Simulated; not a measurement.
# Cd2Au2S4Cs2, revPBE0: a self-consistent calculation at fixed positions

Program: an electronic-structure code (development build), plane waves with its own PAW datasets. The cell is strained, with displaced atoms. It was generated, and needn't be a real material.

## Input

Lengths are in Å, energies in eV and positions fractional. Keys for the starting density, mixing and convergence are left out.

```yaml
crystal:
  lattice:
    - [6.654083, 0.000296, 0.000613]
    - [3.326726, -7.110746, -0.001117]
    - [-0.000562, -0.001222, -6.109618]
  atoms:
    - { symbol: Cd, position: [0.738944, 0.027583, 0.503489] }
    - { symbol: Cd, position: [0.246888, 0.00997, 0.484247] }
    - { symbol: Au, position: [0.451974, 0.02534, 0.008146] }
    - { symbol: Au, position: [0.984614, 0.001484, 0.029383] }
    - { symbol: S, position: [0.612162, 0.778281, 0.717549] }
    - { symbol: S, position: [0.88572, 0.206025, 0.727185] }
    - { symbol: S, position: [0.405005, 0.184044, 0.296074] }
    - { symbol: S, position: [0.103251, 0.780062, 0.254371] }
    - { symbol: Cs, position: [0.277874, 0.501628, 0.765137] }
    - { symbol: Cs, position: [0.761374, 0.518806, 0.240153] }
kpoints:
  mp_grid: { grid: [2, 2, 2], shift: [0, 0, 0] }
magnetization:
  spin_polarized: false
scf:
  occupations: { method: gaussian, width: 0.0959 }
hamiltonian:
  pseudopotentials: { kind: paw }
  xc: revpbe0
basis:
  ecutwfc: 420
```

## Result

The hybrid ran on the mesh above. Its free energy and density were then corrected to a 3×3×3 mesh, by adding the change that a revPBE run showed between the two meshes.

- Free energy: -57822.4786 eV per cell, -5782.2479 eV per atom (its zero depends on the PAW datasets)
- Valence electrons: 120
- k-points at the start of the run: 8
- Spin: not polarised

Electrons near each atom are the smooth valence density's integral over a sphere (radii in Å: Cd 1.40, Au 1.40, S 1.32, Cs 1.40). The spheres may overlap, only waves up to 11 Å⁻¹ are summed, and the values aren't ionic charges.

| Atom | Electrons |
|---|---|
| Cd 1 | 18.77 |
| Cd 2 | 18.73 |
| Au 3 | 18.07 |
| Au 4 | 18.17 |
| S 5 | 5.28 |
| S 6 | 5.43 |
| S 7 | 5.81 |
| S 8 | 5.63 |
| Cs 9 | 6.69 |
| Cs 10 | 6.69 |

Long-wave Fourier components of the smooth valence density, as its integral over the cell times exp(-iG·r), in electrons:

| h k l | d, Å | Re | Im |
|---|---|---|---|
| 0 1 0 | 7.111 | 62.1 | -5.72 |
| 0 0 1 | 6.110 | -4.66 | -5.22 |
| 1 0 0 | 6.027 | -1.08 | -2.56 |
| 1 1 0 | 6.027 | 0.96 | -0.92 |
| 0 1 1 | 4.635 | -3.42 | -3.38 |
| 0 1 -1 | 4.633 | -5.05 | 7.57 |
| 1 0 -1 | 4.291 | 4.25 | -0.06 |
| 1 1 1 | 4.291 | -1.97 | 0.09 |
| 1 1 -1 | 4.291 | 1.93 | -1.09 |
| 1 0 1 | 4.290 | 0.12 | -6.73 |
| 1 -1 0 | 3.861 | -0.80 | -5.60 |
| 1 2 0 | 3.861 | 2.36 | 0.78 |
| 0 2 0 | 3.555 | 50.9 | -14.2 |
| 2 1 0 | 3.327 | 14.6 | 7.19 |

This state isn't known to be the ground state.
